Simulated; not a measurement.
# Li4Pd2O4, r2SCAN: a self-consistent calculation at fixed positions

Program: an electronic-structure code (development build), plane waves with its own PAW datasets. The cell is a crystal's, with a point defect. It was generated, and needn't be a real material.

## Input

Lengths are in Å, energies in eV and positions fractional. Keys for the starting density, mixing and convergence are left out.

```yaml
crystal:
  lattice:
    - [0.158676, 5.785884, -0.094791]
    - [3.87619, 0.099739, -0.027369]
    - [2.011989, 1.570851, -4.877834]
  atoms:
    - { symbol: Li, position: [0.989283, 0.976607, 0.008599] }
    - { symbol: Pd, position: [0.505329, 0.984963, 0.012976] }
    - { symbol: Li, position: [0.121639, 0.252921, 0.455474] }
    - { symbol: Li, position: [0.639372, 0.268762, 0.466227] }
    - { symbol: Li, position: [0.368444, 0.709747, 0.537473] }
    - { symbol: Pd, position: [0.866666, 0.747859, 0.526872] }
    - { symbol: O, position: [0.322735, 0.127863, 0.724327] }
    - { symbol: O, position: [0.819631, 0.136217, 0.723383] }
    - { symbol: O, position: [0.16318, 0.85761, 0.276546] }
    - { symbol: O, position: [0.687141, 0.865999, 0.279138] }
kpoints:
  mp_grid: { grid: [4, 5, 4], shift: [0.0, 0.0, 0.5] }
magnetization:
  spin_polarized: false
scf:
  occupations: { method: gaussian, width: 0.2638 }
  lower_state_search: "off"
hamiltonian:
  pseudopotentials: { kind: paw }
  xc: r2scan
basis:
  ecutwfc: 500
```

## Result

- Free energy: -17065.8878 eV per cell, -1706.5888 eV per atom (its zero depends on the PAW datasets)
- Energy extrapolated to zero smearing: -17065.8054 eV per cell
- Valence electrons: 72
- k-points at the start of the run: 40
- Spin: not polarised

Electrons near each atom are the smooth valence density's integral over a sphere (radii in Å: Li 1.40, Pd 1.40, O 0.95). The spheres may overlap, only waves up to 11 Å⁻¹ are summed, and the values aren't ionic charges.

| Atom | Electrons |
|---|---|
| Li 1 | 3.87 |
| Pd 2 | 17.69 |
| Li 3 | 3.74 |
| Li 4 | 3.93 |
| Li 5 | 3.53 |
| Pd 6 | 18.13 |
| O 7 | 5.68 |
| O 8 | 5.74 |
| O 9 | 5.84 |
| O 10 | 5.83 |

Long-wave Fourier components of the smooth valence density, as the integral over the cell of the density times exp(-iG·r), in electrons:

| h k l | d, Å | Re | Im |
|---|---|---|---|
| 1 0 0 | 5.490 | -3.60 | 10.9 |
| 0 0 1 | 4.838 | -8.02 | 0.73 |
| 1 0 1 | 4.372 | -21.3 | -7.28 |
| 0 1 1 | 3.611 | 25.0 | -10.4 |
| 0 1 0 | 3.579 | 27.2 | 12.6 |
| 1 1 1 | 3.267 | -3.26 | -7.82 |
| 1 0 -1 | 3.170 | -16.2 | -8.40 |
| 1 -1 0 | 3.103 | -1.92 | -5.42 |
| 1 1 0 | 2.903 | -15.7 | 6.71 |
| 1 -1 -1 | 2.817 | -17.0 | 5.93 |
| 2 0 1 | 2.792 | -0.68 | -11.0 |
| 2 0 0 | 2.745 | 0.78 | 8.35 |
| 1 1 2 | 2.547 | -12.0 | 7.65 |
| 1 0 2 | 2.525 | -1.48 | 6.45 |

This state isn't known to be the ground state.
